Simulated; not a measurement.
# CoKTe3, PBE: a self-consistent calculation at fixed positions

Program: an electronic-structure code (development build), plane waves with its own PAW datasets. The cell is a known structure type with other elements put in, at an estimated volume. It was generated, and needn't be a real material.

## Input

Lengths are in Å, energies in eV and positions fractional. Keys for the starting density, mixing and convergence are left out.

```yaml
crystal:
  lattice:
    - [5.096539, 0.0, 0.0]
    - [0.0, 5.096539, 0.0]
    - [0.0, 0.0, 5.096539]
  atoms:
    - { symbol: Co, position: [0.0, 0.0, 0.0] }
    - { symbol: K, position: [0.5, 0.5, 0.5] }
    - { symbol: Te, position: [0.5, 0.0, 0.0] }
    - { symbol: Te, position: [0.0, 0.5, 0.0] }
    - { symbol: Te, position: [0.0, 0.0, 0.5] }
kpoints:
  mp_grid: { grid: [4, 4, 4], shift: [0.5, 0.5, 0.5] }
magnetization:
  spin_polarized: false
scf:
  occupations: { method: fermi_dirac, width: 0.0244 }
  lower_state_search: "off"
hamiltonian:
  pseudopotentials: { kind: paw }
  xc: pbe
basis:
  ecutwfc: 420
```

## Result

- Free energy: -27604.0654 eV per cell, -5520.8131 eV per atom (its zero depends on the PAW datasets)
- Energy extrapolated to zero smearing: -27604.0534 eV per cell
- Valence electrons: 74
- k-points at the start of the run: 4
- Spin: not polarised

Electrons near each atom are the smooth valence density's integral over a sphere (radii in Å: Co 1.39, K 1.40, Te 1.40). The spheres may overlap, only waves up to 11 Å⁻¹ are summed, and the values aren't ionic charges.

| Atom | Electrons |
|---|---|
| Co 1 | 16.89 |
| K 2 | 7.88 |
| Te 3 | 14.10 |
| Te 4 | 14.10 |
| Te 5 | 14.10 |

Long-wave Fourier components of the smooth valence density, as its integral over the cell times exp(-iG·r), in electrons:

| h k l | d, Å | Re | Im |
|---|---|---|---|
| 0 0 1 | 5.096 | 21.1 | 0.00 |
| 0 1 0 | 5.096 | 21.1 | 0.00 |
| 1 0 0 | 5.096 | 21.1 | 0.00 |
| 0 1 1 | 3.604 | 8.65 | 0.00 |
| 0 1 -1 | 3.604 | 8.65 | 0.00 |
| 1 0 1 | 3.604 | 8.65 | 0.00 |
| 1 0 -1 | 3.604 | 8.65 | 0.00 |
| 1 1 0 | 3.604 | 8.65 | 0.00 |
| 1 -1 0 | 3.604 | 8.65 | 0.00 |
| 1 1 1 | 2.942 | -20.0 | 0.00 |
| 1 1 -1 | 2.942 | -20.0 | 0.00 |
| 1 -1 1 | 2.942 | -20.0 | 0.00 |
| 1 -1 -1 | 2.942 | -20.0 | 0.00 |
| 0 0 2 | 2.548 | 39.7 | 0.00 |

This state isn't known to be the ground state.
